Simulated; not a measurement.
# Au2O2Ni, HSE06: a self-consistent calculation at fixed positions

Program: an electronic-structure code (development build), plane waves with its own PAW datasets. The cell is a known structure type with other elements put in, then strained and with its atoms displaced. It was generated, and needn't be a real material.

## Input

Lengths are in Å, energies in eV and positions fractional. Keys for the starting density, mixing and convergence are left out.

```yaml
crystal:
  lattice:
    - [2.829017, 0.039402, 0.031613]
    - [-1.380385, 2.452009, -0.065025]
    - [-1.316039, 0.647625, 7.790691]
  atoms:
    - { symbol: Au, position: [0.208357, 0.781989, 0.643104] }
    - { symbol: Au, position: [0.780724, 0.206606, 0.355493] }
    - { symbol: O, position: [0.373388, 0.622147, 0.12483] }
    - { symbol: O, position: [0.625601, 0.376264, 0.872528] }
    - { symbol: Ni, position: [0.007632, 0.000133, 0.000175], spin: 2.0 }
kpoints:
  mp_grid: { grid: [7, 7, 3], shift: [0, 0, 0] }
magnetization:
  spin_polarized: true
scf:
  occupations: { method: fermi_dirac, width: 0.0307 }
hamiltonian:
  pseudopotentials: { kind: paw }
  xc: hse06
basis:
  ecutwfc: 420
```

## Result

- Free energy: -33272.4586 eV per cell, -6654.4917 eV per atom (its zero depends on the PAW datasets)
- Energy extrapolated to zero smearing: -33272.4580 eV per cell
- Valence electrons: 68
- k-points at the start of the run: 74
- Spin: collinear
- Total spin moment of the cell: about 1.2 μB

Electrons near each atom are the smooth valence density's integral over a sphere (radii in Å: Au 1.40, O 0.95, Ni 1.38). The spheres may overlap, only waves up to 11 Å⁻¹ are summed, and the values aren't ionic charges. The spin moments are the program's own, from other spheres that don't overlap.

| Atom | Electrons | Spin moment, μB |
|---|---|---|
| Au 1 | 17.94 | 0.00 |
| Au 2 | 17.94 | 0.01 |
| O 3 | 5.76 | -0.01 |
| O 4 | 5.74 | -0.02 |
| Ni 5 | 18.78 | 1.13 |

Long-wave Fourier components of the smooth valence density, as its integral over the cell times exp(-iG·r), in electrons:

| h k l | d, Å | Re | Im |
|---|---|---|---|
| 0 0 1 | 7.817 | 3.41 | -0.05 |
| 0 0 2 | 3.908 | 8.31 | -0.09 |
| 0 0 3 | 2.606 | 25.2 | 0.06 |
| 1 0 0 | 2.471 | 11.1 | -0.45 |
| 0 1 0 | 2.466 | 11.1 | 0.13 |
| 1 0 -1 | 2.431 | -4.93 | -1.07 |
| 1 -1 -1 | 2.402 | 10.4 | -0.52 |
| 0 1 1 | 2.397 | -4.93 | -0.70 |
| 1 -1 0 | 2.393 | -4.59 | -0.53 |
| 0 1 -1 | 2.309 | 15.3 | 0.37 |
| 1 0 1 | 2.288 | 15.3 | -0.23 |
| 1 -1 -2 | 2.210 | 15.1 | -0.49 |
| 1 0 -2 | 2.196 | 30.8 | -0.20 |
| 1 -1 1 | 2.189 | 30.9 | -0.46 |

This state isn't known to be the ground state.
